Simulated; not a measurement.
# Ho2N4P2, PBE: a self-consistent calculation at fixed positions

Program: an electronic-structure code (development build), plane waves with its own PAW datasets. The cell is a known structure type with other elements put in, at an estimated volume. It was generated, and needn't be a real material.

## Input

Lengths are in Å, energies in eV and positions fractional. Keys for the starting density, mixing and convergence are left out.

```yaml
crystal:
  lattice:
    - [-2.587693, 2.587693, 3.630608]
    - [2.587693, -2.587693, 3.630608]
    - [2.587693, 2.587693, -3.630608]
  atoms:
    - { symbol: Ho, position: [0.5, 0.5, 0.0] }
    - { symbol: Ho, position: [0.25, 0.75, 0.5] }
    - { symbol: "N", position: [0.375, 0.2489, 0.3739] }
    - { symbol: "N", position: [0.7511, 0.125, 0.1261] }
    - { symbol: "N", position: [0.875, 0.0011, 0.6261] }
    - { symbol: "N", position: [0.9989, 0.625, 0.8739] }
    - { symbol: P, position: [0.0, 0.0, 0.0] }
    - { symbol: P, position: [0.75, 0.25, 0.5] }
kpoints:
  mp_grid: { grid: [4, 4, 5], shift: [0.0, 0.0, 0.5] }
magnetization:
  spin_polarized: false
scf:
  occupations: { method: fermi_dirac, width: 0.0431 }
  lower_state_search: "off"
hamiltonian:
  pseudopotentials: { kind: paw }
  xc: pbe
basis:
  ecutwfc: 420
```

## Result

- Free energy: -25683.7523 eV per cell, -3210.4690 eV per atom (its zero depends on the PAW datasets)
- Energy extrapolated to zero smearing: -25683.5902 eV per cell
- Valence electrons: 72
- k-points at the start of the run: 27
- Spin: not polarised

Electrons near each atom are the smooth valence density's integral over a sphere (radii in Å: Ho 1.40, N 1.02, P 1.39). The spheres may overlap, only waves up to 11 Å⁻¹ are summed, and the values aren't ionic charges.

| Atom | Electrons |
|---|---|
| Ho 1 | 19.23 |
| Ho 2 | 19.23 |
| N 3 | 5.20 |
| N 4 | 5.20 |
| N 5 | 5.20 |
| N 6 | 5.20 |
| P 7 | 6.99 |
| P 8 | 6.99 |

Long-wave Fourier components of the smooth valence density, as its integral over the cell times exp(-iG·r), in electrons:

| h k l | d, Å | Re | Im |
|---|---|---|---|
| 0 1 0 | 4.215 | -9.53 | 9.53 |
| 0 1 -1 | 4.215 | -9.53 | -9.53 |
| 1 0 0 | 4.215 | -9.53 | -9.53 |
| 1 0 -1 | 4.215 | -9.53 | 9.53 |
| 1 -1 1 | 2.588 | 20.6 | 0.00 |
| 1 -1 -1 | 2.588 | 20.6 | 0.00 |
| 1 1 0 | 2.577 | 26.6 | 8.48 |
| 0 2 -1 | 2.577 | 26.6 | -8.48 |
| 1 1 -2 | 2.577 | 26.6 | 8.48 |
| 2 0 -1 | 2.577 | 26.6 | -8.48 |
| 0 1 1 | 2.205 | -15.9 | -8.96 |
| 0 1 -2 | 2.205 | -8.96 | 15.9 |
| 1 0 1 | 2.205 | -8.96 | 15.9 |
| 1 0 -2 | 2.205 | -15.9 | -8.96 |

This state isn't known to be the ground state.
